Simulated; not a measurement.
# DyCr2As2, PBE: a self-consistent calculation at fixed positions

Program: an electronic-structure code (development build), plane waves with its own PAW datasets. The cell is a known structure type with other elements put in, at an estimated volume. It was generated, and needn't be a real material.

## Input

Lengths are in Å, energies in eV and positions fractional. Keys for the starting density, mixing and convergence are left out.

```yaml
crystal:
  lattice:
    - [-2.76715884, 2.7391113, 0.0]
    - [0.0, 2.7391113, 6.00748284]
    - [2.76715884, 2.7391113, 0.0]
  atoms:
    - { symbol: Dy, position: [0.0, 0.0, 0.0], spin: 5.0 }
    - { symbol: Cr, position: [0.75, 0.5, 0.25], spin: -3.0 }
    - { symbol: Cr, position: [0.25, 0.5, 0.75], spin: 3.0 }
    - { symbol: As, position: [0.6368, 0.7264, 0.6368] }
    - { symbol: As, position: [0.3632, 0.2736, 0.3632] }
kpoints:
  mp_grid: { grid: [5, 3, 5], shift: [0.0, 0.5, 0.0] }
magnetization:
  spin_polarized: true
scf:
  occupations: { method: fermi_dirac, width: 0.0254 }
hamiltonian:
  pseudopotentials: { kind: paw }
  xc: pbe
basis:
  ecutwfc: 420
```

## Result

- Free energy: -27075.4218 eV per cell, -5415.0844 eV per atom (its zero depends on the PAW datasets)
- Energy extrapolated to zero smearing: -27075.4110 eV per cell
- Valence electrons: 78
- k-points at the start of the run: 24
- Spin: collinear
- Total spin moment of the cell: about 4.5 μB

Electrons near each atom are the smooth valence density's integral over a sphere (radii in Å: Dy 1.40, Cr 1.40, As 1.40). The spheres may overlap, only waves up to 11 Å⁻¹ are summed, and the values aren't ionic charges. The spin moments are the program's own, from other spheres that don't overlap.

| Atom | Electrons | Spin moment, μB |
|---|---|---|
| Dy 1 | 17.75 | 4.52 |
| Cr 2 | 13.72 | -1.90 |
| Cr 3 | 13.72 | 1.90 |
| As 4 | 14.52 | 0.00 |
| As 5 | 14.52 | 0.00 |

Long-wave Fourier components of the smooth valence density, as its integral over the cell times exp(-iG·r), in electrons:

| h k l | d, Å | Re | Im |
|---|---|---|---|
| 0 1 0 | 6.008 | -11.7 | 0.00 |
| 0 0 1 | 3.704 | -0.50 | 0.00 |
| 0 1 1 | 3.704 | -0.50 | -0.01 |
| 1 0 0 | 3.704 | -0.50 | 0.00 |
| 1 1 0 | 3.704 | -0.50 | 0.01 |
| 0 2 0 | 3.004 | 12.1 | 0.00 |
| 0 1 -1 | 2.792 | 28.1 | 0.00 |
| 0 2 1 | 2.792 | 28.2 | -0.01 |
| 1 2 0 | 2.792 | 28.2 | 0.01 |
| 1 -1 0 | 2.792 | 28.1 | 0.00 |
| 1 0 -1 | 2.767 | 13.2 | 0.01 |
| 1 1 1 | 2.739 | 13.1 | 0.00 |
| 1 1 -1 | 2.513 | 24.8 | 0.00 |
| 1 -1 -1 | 2.513 | 24.8 | 0.00 |

This state isn't known to be the ground state. An open f shell has many self-consistent states, and a run often ends in a higher one.
